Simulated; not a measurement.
# W4Hf2, a composed functional: a self-consistent calculation at fixed positions

Program: an electronic-structure code (development build), plane waves with its own PAW datasets. The cell is strained, with displaced atoms. It was generated, and needn't be a real material.

## Input

Lengths are in Å, energies in eV and positions fractional. Keys for the starting density, mixing and convergence are left out.

```yaml
crystal:
  lattice:
    - [-0.011098, 3.890632, 3.87572]
    - [3.872929, -0.010041, 3.874663]
    - [3.872523, 3.889168, -0.009635]
  atoms:
    - { symbol: W, position: [0.588805, 0.625757, 0.67647], spin: 1.0 }
    - { symbol: W, position: [0.094396, 0.636371, 0.655733], spin: 1.0 }
    - { symbol: W, position: [0.630319, 0.608435, 0.113372], spin: 1.0 }
    - { symbol: W, position: [0.635938, 0.121381, 0.599951], spin: 1.0 }
    - { symbol: Hf, position: [0.956094, 0.029388, 0.005086], spin: 0.0 }
    - { symbol: Hf, position: [0.234535, 0.237659, 0.240821], spin: 0.0 }
kpoints:
  mp_grid: { grid: [2, 2, 2], shift: [0, 0, 0] }
magnetization:
  spin_polarized: true
scf:
  occupations: { method: cold, width: 0.0167 }
hamiltonian:
  pseudopotentials: { kind: paw }
  xc:
    exchange: pbe
    correlation: pbe
    exx: [{ coeff: 0.209, omega: 0.982 }, { coeff: 0.118 }]
basis:
  ecutwfc: 420
```

## Result

The hybrid ran on the mesh above. Its free energy and density were then corrected to a 4×4×4 mesh, by adding the change that a PBE run showed between the two meshes.

- Free energy: -72977.9073 eV per cell, -12162.9846 eV per atom (its zero depends on the PAW datasets)
- Valence electrons: 108
- k-points at the start of the run: 8
- Spin: collinear, with every site's spin moment under 0.01 μB

Electrons near each atom are the smooth valence density's integral over a sphere (radii in Å: W 1.40, Hf 1.40). The spheres may overlap, only waves up to 11 Å⁻¹ are summed, and the values aren't ionic charges.

| Atom | Electrons |
|---|---|
| W 1 | 12.58 |
| W 2 | 12.55 |
| W 3 | 12.65 |
| W 4 | 12.52 |
| Hf 5 | 23.83 |
| Hf 6 | 23.79 |

Long-wave Fourier components of the smooth valence density, as its integral over the cell times exp(-iG·r), in electrons:

| h k l | d, Å | Re | Im |
|---|---|---|---|
| 1 0 0 | 4.490 | 8.52 | -0.33 |
| 0 1 0 | 4.489 | 7.97 | -10.6 |
| 0 0 1 | 4.488 | 11.6 | -4.78 |
| 1 1 1 | 4.473 | 3.91 | 5.40 |
| 1 0 1 | 3.895 | -0.79 | 1.84 |
| 1 1 0 | 3.880 | 2.28 | -1.50 |
| 0 1 1 | 3.878 | -9.19 | -6.47 |
| 1 -1 0 | 2.752 | 30.9 | 7.03 |
| 0 1 -1 | 2.752 | 32.1 | 1.40 |
| 1 0 -1 | 2.747 | 31.1 | 5.78 |
| 2 1 1 | 2.746 | 30.9 | 10.0 |
| 1 1 2 | 2.744 | 32.1 | 6.37 |
| 1 2 1 | 2.739 | 31.4 | 3.44 |
| 1 -1 1 | 2.350 | 22.0 | -15.0 |

This state isn't known to be the ground state.
